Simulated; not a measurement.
# Os4As4Se4, a composed functional: a self-consistent calculation at fixed positions

Program: an electronic-structure code (development build), plane waves with its own PAW datasets. The cell is a known structure type with other elements put in, then strained and with its atoms displaced. It was generated, and needn't be a real material.

## Input

Lengths are in Å, energies in eV and positions fractional. Keys for the starting density, mixing and convergence are left out.

```yaml
crystal:
  lattice:
    - [5.894229, -0.094905, -0.117527]
    - [-0.094905, 6.255935, 0.039258]
    - [-0.117527, 0.039258, 6.030411]
  atoms:
    - { symbol: Os, position: [0.009218, 0.007542, 0.999514] }
    - { symbol: Os, position: [0.49753, 0.008981, 0.499903] }
    - { symbol: Os, position: [0.495629, 0.503101, 0.0041] }
    - { symbol: Os, position: [0.996717, 0.493248, 0.50953] }
    - { symbol: As, position: [0.617431, 0.612738, 0.604636] }
    - { symbol: As, position: [0.890327, 0.39068, 0.117925] }
    - { symbol: As, position: [0.123238, 0.874951, 0.388833] }
    - { symbol: As, position: [0.387439, 0.111629, 0.897852] }
    - { symbol: Se, position: [0.390944, 0.382505, 0.384447] }
    - { symbol: Se, position: [0.102344, 0.608622, 0.889909] }
    - { symbol: Se, position: [0.892516, 0.112003, 0.607946] }
    - { symbol: Se, position: [0.619717, 0.88586, 0.117442] }
kpoints:
  mp_grid: { grid: [3, 3, 3], shift: [0.5, 0.0, 0.0] }
magnetization:
  spin_polarized: false
scf:
  occupations: { method: fermi_dirac }
  lower_state_search: "off"
hamiltonian:
  pseudopotentials: { kind: paw }
  xc:
    exchange: { pbe: { weight: 1.0, kappa: 1.132, mu: 0.2331 } }
    correlation: lyp
basis:
  ecutwfc: 420
```

## Result

- Free energy: -86981.1888 eV per cell, -7248.4324 eV per atom (its zero depends on the PAW datasets)
- Energy extrapolated to zero smearing: -86980.9812 eV per cell
- Valence electrons: 188
- k-points at the start of the run: 14
- Spin: not polarised

Electrons near each atom are the smooth valence density's integral over a sphere (radii in Å: Os 1.40, As 1.40, Se 1.40). The spheres may overlap, only waves up to 11 Å⁻¹ are summed, and the values aren't ionic charges.

| Atom | Electrons |
|---|---|
| Os 1 | 14.94 |
| Os 2 | 14.97 |
| Os 3 | 14.93 |
| Os 4 | 14.99 |
| As 5 | 14.28 |
| As 6 | 14.34 |
| As 7 | 14.30 |
| As 8 | 14.34 |
| Se 9 | 15.34 |
| Se 10 | 15.36 |
| Se 11 | 15.32 |
| Se 12 | 15.29 |

Long-wave Fourier components of the smooth valence density, as the integral over the cell of the density times exp(-iG·r), in electrons:

| h k l | d, Å | Re | Im |
|---|---|---|---|
| 0 1 0 | 6.253 | -0.85 | -1.18 |
| 0 0 1 | 6.027 | -0.45 | -1.94 |
| 1 0 0 | 5.889 | 0.88 | -0.54 |
| 0 1 1 | 4.365 | 0.38 | 1.77 |
| 1 -1 0 | 4.355 | -0.67 | -0.17 |
| 0 1 -1 | 4.314 | -0.07 | 1.88 |
| 1 0 -1 | 4.297 | 0.74 | -5.52 |
| 1 1 0 | 4.222 | -2.09 | 0.24 |
| 1 0 1 | 4.132 | 0.45 | 2.92 |
| 1 -1 -1 | 3.594 | 3.17 | 1.75 |
| 1 1 -1 | 3.491 | -0.04 | 0.19 |
| 1 -1 1 | 3.469 | 2.96 | -0.42 |
| 1 1 1 | 3.426 | 0.71 | 0.62 |
| 0 2 0 | 3.127 | 49.9 | -1.22 |

This state isn't known to be the ground state.
